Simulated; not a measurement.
# H3LiNi, HSE06: a self-consistent calculation at fixed positions

Program: an electronic-structure code (development build), plane waves with its own PAW datasets. The cell is a known structure type with other elements put in, at an estimated volume. It was generated, and needn't be a real material.

## Input

Lengths are in Å, energies in eV and positions fractional. Keys for the starting density, mixing and convergence are left out.

```yaml
crystal:
  lattice:
    - [3.23525, 0.0, 0.0]
    - [0.0, 3.23525, 0.0]
    - [0.0, 0.0, 3.23525]
  atoms:
    - { symbol: H, position: [0.5, 0.0, 0.0] }
    - { symbol: H, position: [0.0, 0.5, 0.0] }
    - { symbol: H, position: [0.0, 0.0, 0.5] }
    - { symbol: Li, position: [0.5, 0.5, 0.5] }
    - { symbol: Ni, position: [0.0, 0.0, 0.0] }
kpoints:
  mp_grid: { grid: [4, 4, 4], shift: [0, 0, 0] }
magnetization:
  spin_polarized: false
scf:
  occupations: { method: fermi_dirac, width: 0.0239 }
hamiltonian:
  pseudopotentials: { kind: paw }
  xc: hse06
basis:
  ecutwfc: 420
```

## Result

The hybrid ran on the mesh above. Its free energy and density were then corrected to a 6×6×6 mesh, by adding the change that a PBE run showed between the two meshes.

- Free energy: -6091.4173 eV per cell, -1218.2835 eV per atom (its zero depends on the PAW datasets)
- Valence electrons: 24
- k-points at the start of the run: 10
- Spin: not polarised

Electrons near each atom are the smooth valence density's integral over a sphere (radii in Å: H 0.66, Li 1.40, Ni 1.38). The spheres may overlap, only waves up to 11 Å⁻¹ are summed, and the values aren't ionic charges.

| Atom | Electrons |
|---|---|
| H 1 | 0.71 |
| H 2 | 0.71 |
| H 3 | 0.71 |
| Li 4 | 2.75 |
| Ni 5 | 18.29 |

Long-wave Fourier components of the smooth valence density, as its integral over the cell times exp(-iG·r), in electrons:

| h k l | d, Å | Re | Im |
|---|---|---|---|
| 0 0 1 | 3.235 | 12.9 | 0.00 |
| 0 1 0 | 3.235 | 12.9 | 0.00 |
| 1 0 0 | 3.235 | 12.9 | 0.00 |
| 0 1 1 | 2.288 | 12.7 | 0.00 |
| 0 1 -1 | 2.288 | 12.7 | 0.00 |
| 1 0 1 | 2.288 | 12.7 | 0.00 |
| 1 0 -1 | 2.288 | 12.7 | 0.00 |
| 1 1 0 | 2.288 | 12.7 | 0.00 |
| 1 -1 0 | 2.288 | 12.7 | 0.00 |
| 1 1 1 | 1.868 | 7.29 | 0.00 |
| 1 1 -1 | 1.868 | 7.29 | 0.00 |
| 1 -1 1 | 1.868 | 7.29 | 0.00 |
| 1 -1 -1 | 1.868 | 7.29 | 0.00 |
| 0 0 2 | 1.618 | 10.8 | 0.00 |

This state isn't known to be the ground state.
